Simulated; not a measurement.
# B2, PBE: a self-consistent calculation at fixed positions

Program: an electronic-structure code (development build), plane waves with its own PAW datasets. The cell is a crystal's, with a point defect. It was generated, and needn't be a real material.

## Input

Lengths are in Å, energies in eV and positions fractional. Keys for the starting density, mixing and convergence are left out.

```yaml
crystal:
  lattice:
    - [1.640815, 2.78223, -0.009508]
    - [-1.5537, 2.731934, -0.025864]
    - [0.020543, -0.025648, 4.008763]
  atoms:
    - { symbol: B, position: [0.32874, 0.333403, 0.504061] }
    - { symbol: B, position: [0.667342, 0.665227, 0.506599] }
kpoints:
  mp_grid: { grid: [6, 7, 5], shift: [0.5, 0.5, 0.0] }
magnetization:
  spin_polarized: false
scf:
  occupations: { method: fermi_dirac }
  lower_state_search: "off"
hamiltonian:
  pseudopotentials: { kind: paw }
  xc: pbe
basis:
  ecutwfc: 420
```

## Result

- Free energy: -308.8189 eV per cell, -154.4094 eV per atom (its zero depends on the PAW datasets)
- Energy extrapolated to zero smearing: -308.8001 eV per cell
- Valence electrons: 6
- k-points at the start of the run: 105
- Spin: not polarised

Electrons near each atom are the smooth valence density's integral over a sphere (radii in Å: B 1.15). The spheres may overlap, only waves up to 11 Å⁻¹ are summed, and the values aren't ionic charges.

| Atom | Electrons |
|---|---|
| B 1 | 2.65 |
| B 2 | 2.65 |

Long-wave Fourier components of the smooth valence density, as its integral over the cell times exp(-iG·r), in electrons:

| h k l | d, Å | Re | Im |
|---|---|---|---|
| 0 0 1 | 4.008 | -3.84 | 0.13 |
| 1 0 0 | 2.802 | -1.03 | -0.01 |
| 1 1 0 | 2.756 | -1.03 | -0.02 |
| 0 1 0 | 2.726 | -1.00 | 0.00 |
| 1 0 1 | 2.299 | 0.71 | -0.02 |
| 1 0 -1 | 2.293 | 0.72 | 0.03 |
| 1 1 -1 | 2.285 | 0.72 | 0.04 |
| 0 1 -1 | 2.270 | 0.71 | 0.03 |
| 1 1 1 | 2.257 | 0.71 | -0.01 |
| 0 1 1 | 2.238 | 0.67 | -0.02 |
| 0 0 2 | 2.004 | 1.33 | -0.09 |
| 1 0 2 | 1.632 | -0.27 | 0.01 |
| 1 1 -2 | 1.631 | -0.27 | -0.02 |
| 1 0 -2 | 1.628 | -0.28 | -0.02 |

This state isn't known to be the ground state.
